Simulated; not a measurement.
# YbBiAu, PBE: a self-consistent calculation at fixed positions

Program: an electronic-structure code (development build), plane waves with its own PAW datasets. The cell matches entry 1510603 of the Crystallography Open Database, at 1.014 times its volume per atom.

## Input

Lengths are in Å, energies in eV and positions fractional. Keys for the starting density, mixing and convergence are left out.

```yaml
crystal:
  lattice:
    - [0.0, 3.438977, 3.438977]
    - [3.438977, 0.0, 3.438977]
    - [3.438977, 3.438977, 0.0]
  atoms:
    - { symbol: Yb, position: [0.25, 0.25, 0.25] }
    - { symbol: Bi, position: [0.5, 0.5, 0.5] }
    - { symbol: Au, position: [0.0, 0.0, 0.0] }
kpoints:
  mp_grid: { grid: [5, 5, 5], shift: [0.0, 0.0, 0.0] }
magnetization:
  spin_polarized: false
scf:
  occupations: { method: fermi_dirac, width: 0.0292 }
  lower_state_search: "off"
hamiltonian:
  pseudopotentials: { kind: paw }
  xc: pbe
basis:
  ecutwfc: 420
```

## Result

- Free energy: -39341.6831 eV per cell, -13113.8944 eV per atom (its zero depends on the PAW datasets)
- Energy extrapolated to zero smearing: -39341.6781 eV per cell
- Valence electrons: 58
- k-points at the start of the run: 10
- Spin: not polarised

Electrons near each atom are the smooth valence density's integral over a sphere (radii in Å: Yb 1.40, Bi 1.40, Au 1.40). The spheres may overlap, only waves up to 11 Å⁻¹ are summed, and the values aren't ionic charges.

| Atom | Electrons |
|---|---|
| Yb 1 | 22.18 |
| Bi 2 | 12.97 |
| Au 3 | 17.79 |

Long-wave Fourier components of the smooth valence density, as the integral over the cell of the density times exp(-iG·r), in electrons:

| h k l | d, Å | Re | Im |
|---|---|---|---|
| 0 1 0 | 3.971 | 4.13 | -18.8 |
| 1 0 0 | 3.971 | 4.13 | -18.8 |
| 1 1 1 | 3.971 | 4.13 | 18.8 |
| 0 0 1 | 3.971 | 4.13 | -18.8 |
| 0 1 1 | 3.439 | 4.39 | 0.00 |
| 1 0 1 | 3.439 | 4.39 | 0.00 |
| 1 1 0 | 3.439 | 4.39 | 0.00 |
| 1 1 2 | 2.432 | 29.7 | 0.00 |
| 1 2 1 | 2.432 | 29.7 | 0.00 |
| 1 -1 0 | 2.432 | 29.7 | 0.00 |
| 2 1 1 | 2.432 | 29.7 | 0.00 |
| 0 1 -1 | 2.432 | 29.7 | 0.00 |
| 1 0 -1 | 2.432 | 29.7 | 0.00 |
| 0 1 2 | 2.074 | 2.85 | 12.3 |

This state isn't known to be the ground state.
